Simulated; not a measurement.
# Nb4O12K4, PBE +U: a self-consistent calculation at fixed positions

Program: an electronic-structure code (development build), plane waves with its own PAW datasets. The cell is a crystal's, with a point defect. It was generated, and needn't be a real material.

## Input

Lengths are in Å, energies in eV and positions fractional. Keys for the starting density, mixing and convergence are left out.

```yaml
crystal:
  lattice:
    - [3.9913134, 3.9913134, 0.0]
    - [-3.9913134, 3.9913134, 0.0]
    - [0.0, 0.0, 7.9826268]
  atoms:
    - { symbol: Nb, position: [0.0, 0.0, 0.0] }
    - { symbol: Nb, position: [0.0, 0.0, 0.5] }
    - { symbol: Nb, position: [0.5, 0.5, 0.013929794] }
    - { symbol: Nb, position: [0.5, 0.5, 0.486070206] }
    - { symbol: O, position: [0.25, 0.75, 0.0] }
    - { symbol: O, position: [0.25, 0.75, 0.5] }
    - { symbol: O, position: [0.75, 0.25, 0.0] }
    - { symbol: O, position: [0.75, 0.25, 0.5] }
    - { symbol: O, position: [0.25, 0.25, 0.0] }
    - { symbol: O, position: [0.25, 0.25, 0.5] }
    - { symbol: O, position: [0.75, 0.75, 0.0] }
    - { symbol: O, position: [0.75, 0.75, 0.5] }
    - { symbol: O, position: [0.0, 0.0, 0.25] }
    - { symbol: O, position: [0.0, 0.0, 0.75] }
    - { symbol: O, position: [0.5, 0.5, 0.25] }
    - { symbol: O, position: [0.5, 0.5, 0.75], spin: 1.0 }
    - { symbol: K, position: [0.5, 0.0, 0.25] }
    - { symbol: K, position: [0.5, 0.0, 0.75] }
    - { symbol: K, position: [0.0, 0.5, 0.25] }
    - { symbol: K, position: [0.0, 0.5, 0.75] }
kpoints:
  mp_grid: { grid: [3, 3, 3], shift: [0.5, 0.5, 0.0] }
magnetization:
  spin_polarized: true
scf:
  occupations: { method: fermi_dirac, width: 0.0106 }
hamiltonian:
  pseudopotentials: { kind: paw }
  xc: pbe
  hubbard:
    projectors: all-electron-ortho-atomic
    sites: [{ species: O, l: p, u_eff: 8.92 }]
basis:
  ecutwfc: 420
total_charge: 1
```

## Result

- Free energy: -31155.3864 eV per cell, -1557.7693 eV per atom (its zero depends on the PAW datasets)
- Energy extrapolated to zero smearing: -31155.3864 eV per cell
- Valence electrons: 159
- k-points at the start of the run: 14 (the crystal's symmetry wasn't imposed)
- Spin: collinear
- Total spin moment of the cell: about 1.0 μB

Electrons near each atom are the smooth valence density's integral over a sphere (radii in Å: Nb 1.40, O 0.95, K 1.40). The spheres may overlap, only waves up to 11 Å⁻¹ are summed, and the values aren't ionic charges. The spin moments are the program's own, from other spheres that don't overlap.

| Atom | Electrons | Spin moment, μB |
|---|---|---|
| Nb 1 | 11.61 | 0.00 |
| Nb 2 | 11.61 | 0.00 |
| Nb 3 | 11.70 | -0.01 |
| Nb 4 | 11.70 | -0.01 |
| O 5 | 5.85 | 0.00 |
| O 6 | 5.85 | 0.00 |
| O 7 | 5.85 | 0.00 |
| O 8 | 5.85 | 0.00 |
| O 9 | 5.85 | 0.03 |
| O 10 | 5.85 | 0.03 |
| O 11 | 5.85 | 0.03 |
| O 12 | 5.85 | 0.03 |
| O 13 | 5.85 | 0.00 |
| O 14 | 5.85 | 0.00 |
| O 15 | 5.95 | -0.01 |
| O 16 | 5.56 | 0.82 |
| K 17 | 7.91 | 0.00 |
| K 18 | 7.90 | 0.00 |
| K 19 | 7.91 | 0.00 |
| K 20 | 7.90 | 0.00 |

Long-wave Fourier components of the smooth valence density, as its integral over the cell times exp(-iG·r), in electrons:

| h k l | d, Å | Re | Im |
|---|---|---|---|
| 0 0 1 | 7.983 | 0.00 | -2.09 |
| 0 1 0 | 5.645 | 0.28 | 0.00 |
| 1 0 0 | 5.645 | 0.28 | 0.00 |
| 0 1 1 | 4.609 | 0.00 | 1.78 |
| 0 1 -1 | 4.609 | 0.00 | -1.78 |
| 1 0 1 | 4.609 | 0.00 | 1.78 |
| 1 0 -1 | 4.609 | 0.00 | -1.78 |
| 0 0 2 | 3.991 | 29.1 | 0.00 |
| 1 1 0 | 3.991 | 28.7 | 0.00 |
| 1 -1 0 | 3.991 | 28.5 | 0.00 |
| 1 1 1 | 3.570 | 0.00 | -1.45 |
| 1 1 -1 | 3.570 | 0.00 | 1.45 |
| 1 -1 1 | 3.570 | 0.00 | -1.60 |
| 1 -1 -1 | 3.570 | 0.00 | 1.60 |

This state isn't known to be the ground state.
